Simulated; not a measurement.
# Li2Mn4N8, a composed functional: a self-consistent calculation at fixed positions

Program: an electronic-structure code (development build), plane waves with its own PAW datasets. The cell is a known structure type with other elements put in, at an estimated volume. It was generated, and needn't be a real material.

## Input

Lengths are in Å, energies in eV and positions fractional. Keys for the starting density, mixing and convergence are left out.

```yaml
crystal:
  lattice:
    - [0.0, 4.216633, 4.216633]
    - [4.216633, 0.0, 4.216633]
    - [4.216633, 4.216633, 0.0]
  atoms:
    - { symbol: Li, position: [0.125, 0.125, 0.125] }
    - { symbol: Li, position: [0.875, 0.875, 0.875] }
    - { symbol: Mn, position: [0.5, 0.5, 0.5] }
    - { symbol: Mn, position: [0.0, 0.5, 0.5] }
    - { symbol: Mn, position: [0.5, 0.5, 0.0] }
    - { symbol: Mn, position: [0.5, 0.0, 0.5] }
    - { symbol: "N", position: [0.2629, 0.2629, 0.2629] }
    - { symbol: "N", position: [0.2887, 0.7371, 0.7371] }
    - { symbol: "N", position: [0.2629, 0.2629, 0.7113] }
    - { symbol: "N", position: [0.7371, 0.2887, 0.7371] }
    - { symbol: "N", position: [0.7113, 0.2629, 0.2629] }
    - { symbol: "N", position: [0.7371, 0.7371, 0.7371] }
    - { symbol: "N", position: [0.2629, 0.7113, 0.2629] }
    - { symbol: "N", position: [0.7371, 0.7371, 0.2887] }
kpoints:
  mp_grid: { grid: [4, 4, 4], shift: [0.0, 0.0, 0.0] }
magnetization:
  spin_polarized: false
scf:
  occupations: { method: cold, width: 0.0111 }
  lower_state_search: "off"
hamiltonian:
  pseudopotentials: { kind: paw }
  xc: { exchange: r2scan, correlation: pbesol }
basis:
  ecutwfc: 500
```

## Result

- Free energy: -19122.6462 eV per cell, -1365.9033 eV per atom (its zero depends on the PAW datasets)
- Energy extrapolated to zero smearing: -19122.6460 eV per cell
- Valence electrons: 106
- k-points at the start of the run: 8
- Spin: not polarised

Electrons near each atom are the smooth valence density's integral over a sphere (radii in Å: Li 1.40, Mn 1.40, N 1.02). The spheres may overlap, only waves up to 11 Å⁻¹ are summed, and the values aren't ionic charges.

| Atom | Electrons |
|---|---|
| Li 1 | 3.37 |
| Li 2 | 3.37 |
| Mn 3 | 15.26 |
| Mn 4 | 15.26 |
| Mn 5 | 15.26 |
| Mn 6 | 15.26 |
| N 7 | 4.74 |
| N 8 | 4.74 |
| N 9 | 4.74 |
| N 10 | 4.74 |
| N 11 | 4.74 |
| N 12 | 4.74 |
| N 13 | 4.74 |
| N 14 | 4.74 |

Long-wave Fourier components of the smooth valence density, as its integral over the cell times exp(-iG·r), in electrons:

| h k l | d, Å | Re | Im |
|---|---|---|---|
| 0 0 1 | 4.869 | -26.1 | 0.00 |
| 0 1 0 | 4.869 | -26.1 | 0.00 |
| 1 0 0 | 4.869 | -26.1 | 0.00 |
| 1 1 1 | 4.869 | 26.1 | 0.00 |
| 0 1 -1 | 2.982 | 4.32 | 0.00 |
| 1 0 -1 | 2.982 | 4.32 | 0.00 |
| 1 1 2 | 2.982 | -4.32 | 0.00 |
| 1 2 1 | 2.982 | -4.32 | 0.00 |
| 1 -1 0 | 2.982 | 4.32 | 0.00 |
| 2 1 1 | 2.982 | -4.32 | 0.00 |
| 0 1 2 | 2.543 | -19.8 | 0.00 |
| 0 2 1 | 2.543 | -19.8 | 0.00 |
| 1 0 2 | 2.543 | -19.8 | 0.00 |
| 1 1 -1 | 2.543 | 19.8 | 0.00 |

This state isn't known to be the ground state.
